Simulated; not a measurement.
# F3Y, HSE06: a self-consistent calculation at fixed positions

Program: an electronic-structure code (development build), plane waves with its own PAW datasets. The cell is a known structure type with other elements put in, then strained and with its atoms displaced. It was generated, and needn't be a real material.

## Input

Lengths are in Å, energies in eV and positions fractional. Keys for the starting density, mixing and convergence are left out.

```yaml
crystal:
  lattice:
    - [4.132706, 0.044623, 0.002943]
    - [0.044623, 4.245798, -0.091632]
    - [0.002943, -0.091632, 4.160204]
  atoms:
    - { symbol: F, position: [0.488591, 0.004818, 0.986754] }
    - { symbol: F, position: [0.987783, 0.509231, 0.007713] }
    - { symbol: F, position: [0.00736, 0.981631, 0.500486] }
    - { symbol: "Y", position: [0.981785, 0.971545, 0.989377] }
kpoints:
  mp_grid: { grid: [3, 3, 3], shift: [0, 0, 0] }
magnetization:
  spin_polarized: false
scf:
  occupations: { method: fermi_dirac }
hamiltonian:
  pseudopotentials: { kind: paw }
  xc: hse06
basis:
  ecutwfc: 420
```

## Result

The hybrid ran on the mesh above. Its free energy and density were then corrected to a 4×4×4 mesh, by adding the change that a PBE run showed between the two meshes.

- Free energy: -6283.5241 eV per cell, -1570.8810 eV per atom (its zero depends on the PAW datasets)
- Valence electrons: 32
- k-points at the start of the run: 14
- Spin: not polarised

Electrons near each atom are the smooth valence density's integral over a sphere (radii in Å: F 0.96, Y 1.40). The spheres may overlap, only waves up to 11 Å⁻¹ are summed, and the values aren't ionic charges.

| Atom | Electrons |
|---|---|
| F 1 | 6.84 |
| F 2 | 6.83 |
| F 3 | 6.83 |
| Y 4 | 9.39 |

Long-wave Fourier components of the smooth valence density, as its integral over the cell times exp(-iG·r), in electrons:

| h k l | d, Å | Re | Im |
|---|---|---|---|
| 0 1 0 | 4.242 | 13.3 | 2.16 |
| 0 0 1 | 4.157 | 13.2 | 0.70 |
| 1 0 0 | 4.132 | 13.2 | 0.52 |
| 0 1 -1 | 3.036 | -0.30 | -0.64 |
| 1 1 0 | 2.992 | -0.54 | 1.59 |
| 1 0 1 | 2.934 | -0.37 | 0.52 |
| 1 -1 0 | 2.929 | -0.35 | -2.52 |
| 1 0 -1 | 2.928 | -0.40 | 1.24 |
| 0 1 1 | 2.906 | -0.45 | 1.52 |
| 1 1 -1 | 2.463 | -10.6 | 0.46 |
| 1 -1 1 | 2.431 | -10.3 | -0.51 |
| 1 1 1 | 2.396 | -10.6 | 0.64 |
| 1 -1 -1 | 2.359 | -10.2 | -0.71 |
| 0 2 0 | 2.121 | 15.9 | 1.35 |

This state isn't known to be the ground state.
